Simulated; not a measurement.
# S8Cu6Sr, r2SCAN: a self-consistent calculation at fixed positions

Program: an electronic-structure code (development build), plane waves with its own PAW datasets. The cell is a known structure type with other elements put in, at an estimated volume. It was generated, and needn't be a real material.

## Input

Lengths are in Å, energies in eV and positions fractional. Keys for the starting density, mixing and convergence are left out.

```yaml
crystal:
  lattice:
    - [4.54923445, 2.626505, 3.8022282]
    - [-4.54923445, 2.626505, 3.8022282]
    - [0.0, -5.25300093, 3.8022282]
  atoms:
    - { symbol: S, position: [0.247, 0.247, 0.247] }
    - { symbol: S, position: [0.753, 0.753, 0.753] }
    - { symbol: Cu, position: [0.229, 0.4179, 0.563] }
    - { symbol: Cu, position: [0.563, 0.229, 0.4179] }
    - { symbol: Cu, position: [0.4179, 0.563, 0.229] }
    - { symbol: Cu, position: [0.771, 0.5821, 0.437] }
    - { symbol: Cu, position: [0.437, 0.771, 0.5821] }
    - { symbol: Cu, position: [0.5821, 0.437, 0.771] }
    - { symbol: S, position: [0.384, 0.1281, 0.741] }
    - { symbol: S, position: [0.741, 0.384, 0.1281] }
    - { symbol: S, position: [0.1281, 0.741, 0.384] }
    - { symbol: S, position: [0.616, 0.8719, 0.259] }
    - { symbol: S, position: [0.259, 0.616, 0.8719] }
    - { symbol: S, position: [0.8719, 0.259, 0.616] }
    - { symbol: Sr, position: [0.0, 0.0, 0.0] }
kpoints:
  mp_grid: { grid: [3, 3, 3], shift: [0.5, 0.5, 0.5] }
magnetization:
  spin_polarized: false
scf:
  occupations: { method: fermi_dirac }
  lower_state_search: "off"
hamiltonian:
  pseudopotentials: { kind: paw }
  xc: r2scan
basis:
  ecutwfc: 500
```

## Result

- Free energy: -50593.0699 eV per cell, -3372.8713 eV per atom (its zero depends on the PAW datasets)
- Energy extrapolated to zero smearing: -50592.8534 eV per cell
- Valence electrons: 172
- k-points at the start of the run: 6
- Spin: not polarised

Electrons near each atom are the smooth valence density's integral over a sphere (radii in Å: S 1.32, Cu 1.40, Sr 1.40). The spheres may overlap, only waves up to 11 Å⁻¹ are summed, and the values aren't ionic charges.

| Atom | Electrons |
|---|---|
| S 1 | 5.29 |
| S 2 | 5.29 |
| Cu 3 | 18.66 |
| Cu 4 | 18.66 |
| Cu 5 | 18.66 |
| Cu 6 | 18.66 |
| Cu 7 | 18.66 |
| Cu 8 | 18.66 |
| S 9 | 5.28 |
| S 10 | 5.28 |
| S 11 | 5.28 |
| S 12 | 5.28 |
| S 13 | 5.28 |
| S 14 | 5.28 |
| Sr 15 | 8.05 |

Long-wave Fourier components of the smooth valence density, as its integral over the cell times exp(-iG·r), in electrons:

| h k l | d, Å | Re | Im |
|---|---|---|---|
| 0 1 0 | 6.483 | -51.7 | 0.00 |
| 1 0 0 | 6.483 | -51.7 | 0.00 |
| 0 0 1 | 6.483 | -51.7 | 0.00 |
| 1 1 0 | 4.620 | 23.2 | 0.00 |
| 0 1 1 | 4.620 | 23.2 | 0.00 |
| 1 0 1 | 4.620 | 23.2 | 0.00 |
| 0 1 -1 | 4.549 | 19.2 | 0.00 |
| 1 0 -1 | 4.549 | 19.2 | 0.00 |
| 1 -1 0 | 4.549 | 19.2 | 0.00 |
| 1 1 1 | 3.802 | 28.5 | 0.00 |
| 1 1 -1 | 3.724 | 12.2 | 0.00 |
| 1 -1 1 | 3.724 | 12.2 | 0.00 |
| 1 -1 -1 | 3.724 | 12.2 | 0.00 |
| 0 2 0 | 3.242 | 1.27 | 0.00 |

This state isn't known to be the ground state.
